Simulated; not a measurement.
# Pd, PBE: a self-consistent calculation at fixed positions

Program: an electronic-structure code (development build), plane waves with its own PAW datasets. The cell is a known structure type with other elements put in, at an estimated volume. It was generated, and needn't be a real material.

## Input

Lengths are in Å, energies in eV and positions fractional. Keys for the starting density, mixing and convergence are left out.

```yaml
crystal:
  lattice:
    - [0.0, 1.881261, 1.881261]
    - [1.881261, 0.0, 1.881261]
    - [1.881261, 1.881261, 0.0]
  atoms:
    - { symbol: Pd, position: [0.0, 0.0, 0.0] }
kpoints:
  mp_grid: { grid: [8, 8, 8], shift: [0.0, 0.0, 0.0] }
magnetization:
  spin_polarized: false
scf:
  occupations: { method: fermi_dirac }
  lower_state_search: "off"
hamiltonian:
  pseudopotentials: { kind: paw }
  xc: pbe
basis:
  ecutwfc: 420
```

## Result

- Free energy: -6972.6639 eV per cell, -6972.6639 eV per atom (its zero depends on the PAW datasets)
- Energy extrapolated to zero smearing: -6972.6352 eV per cell
- Valence electrons: 18
- k-points at the start of the run: 29
- Spin: not polarised

Electrons near each atom are the smooth valence density's integral over a sphere (radii in Å: Pd 1.40). The spheres may overlap, only waves up to 11 Å⁻¹ are summed, and the values aren't ionic charges.

| Atom | Electrons |
|---|---|
| Pd 1 | 17.61 |

Long-wave Fourier components of the smooth valence density, as its integral over the cell times exp(-iG·r), in electrons:

| h k l | d, Å | Re | Im |
|---|---|---|---|
| 0 0 1 | 2.172 | 8.30 | 0.00 |
| 0 1 0 | 2.172 | 8.30 | 0.00 |
| 1 0 0 | 2.172 | 8.30 | 0.00 |
| 1 1 1 | 2.172 | 8.30 | 0.00 |
| 0 1 1 | 1.881 | 6.71 | 0.00 |
| 1 0 1 | 1.881 | 6.71 | 0.00 |
| 1 1 0 | 1.881 | 6.71 | 0.00 |
| 0 1 -1 | 1.330 | 3.00 | 0.00 |
| 1 0 -1 | 1.330 | 3.00 | 0.00 |
| 1 1 2 | 1.330 | 3.00 | 0.00 |
| 1 -1 0 | 1.330 | 3.00 | 0.00 |
| 1 2 1 | 1.330 | 3.00 | 0.00 |
| 2 1 1 | 1.330 | 3.00 | 0.00 |
| 0 1 2 | 1.134 | 1.59 | 0.00 |

This state isn't known to be the ground state.
